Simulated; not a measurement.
# Lu2Cs2Cd2Se6, PBE: a self-consistent calculation at fixed positions

Program: an electronic-structure code (development build), plane waves with its own PAW datasets. The cell is a known structure type with other elements put in, then strained and with its atoms displaced. It was generated, and needn't be a real material.

## Input

Lengths are in Å, energies in eV and positions fractional. Keys for the starting density, mixing and convergence are left out.

```yaml
crystal:
  lattice:
    - [4.312228, -0.005644, -0.11942]
    - [2.166316, -7.506395, 0.030792]
    - [0.311135, 0.13044, -11.100949]
  atoms:
    - { symbol: Lu, position: [0.974182, 0.012125, 0.999588] }
    - { symbol: Lu, position: [0.000654, 0.003606, 0.501179] }
    - { symbol: Cs, position: [0.725745, 0.519222, 0.756155] }
    - { symbol: Cs, position: [0.284826, 0.476095, 0.243865] }
    - { symbol: Cd, position: [0.4768, 0.08059, 0.749637] }
    - { symbol: Cd, position: [0.543989, 0.917759, 0.242961] }
    - { symbol: Se, position: [0.07234, 0.873892, 0.742146] }
    - { symbol: Se, position: [0.943571, 0.109984, 0.24307] }
    - { symbol: Se, position: [0.372827, 0.239097, 0.946748] }
    - { symbol: Se, position: [0.609209, 0.745256, 0.448437] }
    - { symbol: Se, position: [0.63655, 0.747142, 0.053878] }
    - { symbol: Se, position: [0.407301, 0.241652, 0.548949] }
kpoints:
  mp_grid: { grid: [4, 3, 2], shift: [0.5, 0.5, 0.5] }
magnetization:
  spin_polarized: false
scf:
  occupations: { method: gaussian, width: 0.037 }
  lower_state_search: "off"
hamiltonian:
  pseudopotentials: { kind: paw }
  xc: pbe
basis:
  ecutwfc: 420
```

## Result

- Free energy: -90144.8338 eV per cell, -7512.0695 eV per atom (its zero depends on the PAW datasets)
- Energy extrapolated to zero smearing: -90144.8338 eV per cell
- Valence electrons: 204
- k-points at the start of the run: 12
- Spin: not polarised

Electrons near each atom are the smooth valence density's integral over a sphere (radii in Å: Lu 1.40, Cs 1.40, Cd 1.40, Se 1.40). The spheres may overlap, only waves up to 11 Å⁻¹ are summed, and the values aren't ionic charges.

| Atom | Electrons |
|---|---|
| Lu 1 | 22.74 |
| Lu 2 | 22.73 |
| Cs 3 | 6.70 |
| Cs 4 | 6.70 |
| Cd 5 | 18.92 |
| Cd 6 | 18.94 |
| Se 7 | 15.12 |
| Se 8 | 15.18 |
| Se 9 | 15.16 |
| Se 10 | 15.04 |
| Se 11 | 15.11 |
| Se 12 | 15.10 |

Long-wave Fourier components of the smooth valence density, as its integral over the cell times exp(-iG·r), in electrons:

| h k l | d, Å | Re | Im |
|---|---|---|---|
| 0 0 1 | 11.086 | 1.12 | -0.07 |
| 0 1 0 | 7.502 | 87.0 | -1.07 |
| 0 1 -1 | 6.283 | -14.4 | -1.74 |
| 0 1 1 | 6.145 | 15.3 | -1.51 |
| 0 0 2 | 5.543 | 13.2 | -4.20 |
| 0 1 -2 | 4.510 | 2.40 | 0.08 |
| 0 1 2 | 4.408 | 5.50 | -6.46 |
| 1 1 0 | 4.144 | -0.92 | 2.94 |
| 1 0 0 | 4.136 | -7.99 | 5.66 |
| 1 0 1 | 3.954 | 20.6 | 2.72 |
| 1 1 1 | 3.943 | -24.6 | 1.89 |
| 1 1 -1 | 3.823 | 15.9 | 0.48 |
| 1 0 -1 | 3.801 | -16.1 | 4.03 |
| 0 2 0 | 3.751 | 15.0 | -7.32 |

This state isn't known to be the ground state.
